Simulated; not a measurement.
# H10Pb6, r2SCAN: a self-consistent calculation at fixed positions

Program: an electronic-structure code (development build), plane waves with its own PAW datasets. The cell is a known structure type with other elements put in, then strained and with its atoms displaced. It was generated, and needn't be a real material.

## Input

Lengths are in Å, energies in eV and positions fractional. Keys for the starting density, mixing and convergence are left out.

```yaml
crystal:
  lattice:
    - [3.902848, 6.826558, -0.009239]
    - [-3.890973, 6.819701, -0.020237]
    - [0.007547, -0.011676, 5.377251]
  atoms:
    - { symbol: H, position: [0.236493, 0.743308, 0.246111] }
    - { symbol: H, position: [0.251829, 0.957564, 0.731088] }
    - { symbol: H, position: [0.961301, 0.254888, 0.236783] }
    - { symbol: H, position: [0.757512, 0.250154, 0.720356] }
    - { symbol: H, position: [0.755793, 0.001772, 0.253008] }
    - { symbol: H, position: [0.97517, 0.764551, 0.77423] }
    - { symbol: H, position: [0.329499, 0.297442, 0.021166] }
    - { symbol: H, position: [0.683991, 0.650013, 0.471967] }
    - { symbol: H, position: [0.651793, 0.667772, 0.004424] }
    - { symbol: H, position: [0.340598, 0.342576, 0.568203] }
    - { symbol: Pb, position: [0.615774, 0.393544, 0.266645] }
    - { symbol: Pb, position: [0.577242, 0.00347, 0.688808] }
    - { symbol: Pb, position: [0.966765, 0.61938, 0.278366] }
    - { symbol: Pb, position: [0.371501, 0.601514, 0.753105] }
    - { symbol: Pb, position: [0.456053, 0.938066, 0.253802] }
    - { symbol: Pb, position: [0.001241, 0.381752, 0.737883] }
kpoints:
  mp_grid: { grid: [3, 3, 4], shift: [0.0, 0.0, 0.0] }
magnetization:
  spin_polarized: false
scf:
  occupations: { method: cold, width: 0.0332 }
  lower_state_search: "off"
hamiltonian:
  pseudopotentials: { kind: paw }
  xc: r2scan
basis:
  ecutwfc: 500
```

## Result

- Free energy: -71672.8207 eV per cell, -4479.5513 eV per atom (its zero depends on the PAW datasets)
- Energy extrapolated to zero smearing: -71672.8208 eV per cell
- Valence electrons: 94
- k-points at the start of the run: 19
- Spin: not polarised

Electrons near each atom are the smooth valence density's integral over a sphere (radii in Å: H 0.66, Pb 1.40). The spheres may overlap, only waves up to 11 Å⁻¹ are summed, and the values aren't ionic charges.

| Atom | Electrons |
|---|---|
| H 1 | 0.53 |
| H 2 | 0.55 |
| H 3 | 0.55 |
| H 4 | 0.54 |
| H 5 | 0.54 |
| H 6 | 0.53 |
| H 7 | 0.54 |
| H 8 | 0.59 |
| H 9 | 0.57 |
| H 10 | 0.58 |
| Pb 11 | 11.83 |
| Pb 12 | 11.92 |
| Pb 13 | 11.84 |
| Pb 14 | 11.81 |
| Pb 15 | 11.95 |
| Pb 16 | 11.81 |

Long-wave Fourier components of the smooth valence density, as its integral over the cell times exp(-iG·r), in electrons:

| h k l | d, Å | Re | Im |
|---|---|---|---|
| 1 1 0 | 6.823 | -14.9 | -2.11 |
| 1 0 0 | 6.773 | -15.5 | 4.38 |
| 0 1 0 | 6.763 | -13.4 | 4.16 |
| 0 0 1 | 5.377 | -8.08 | -0.60 |
| 1 1 -1 | 4.232 | 5.64 | -2.58 |
| 0 1 -1 | 4.218 | -6.53 | 0.44 |
| 1 1 1 | 4.214 | 2.79 | -1.25 |
| 1 0 1 | 4.212 | 10.8 | -0.95 |
| 1 0 -1 | 4.211 | -7.37 | -5.14 |
| 0 1 1 | 4.199 | 4.03 | -0.11 |
| 2 1 0 | 3.932 | -14.8 | -4.46 |
| 1 2 0 | 3.926 | -23.3 | -3.88 |
| 1 -1 0 | 3.897 | -25.4 | 3.76 |
| 2 2 0 | 3.412 | 24.8 | 2.99 |

This state isn't known to be the ground state.
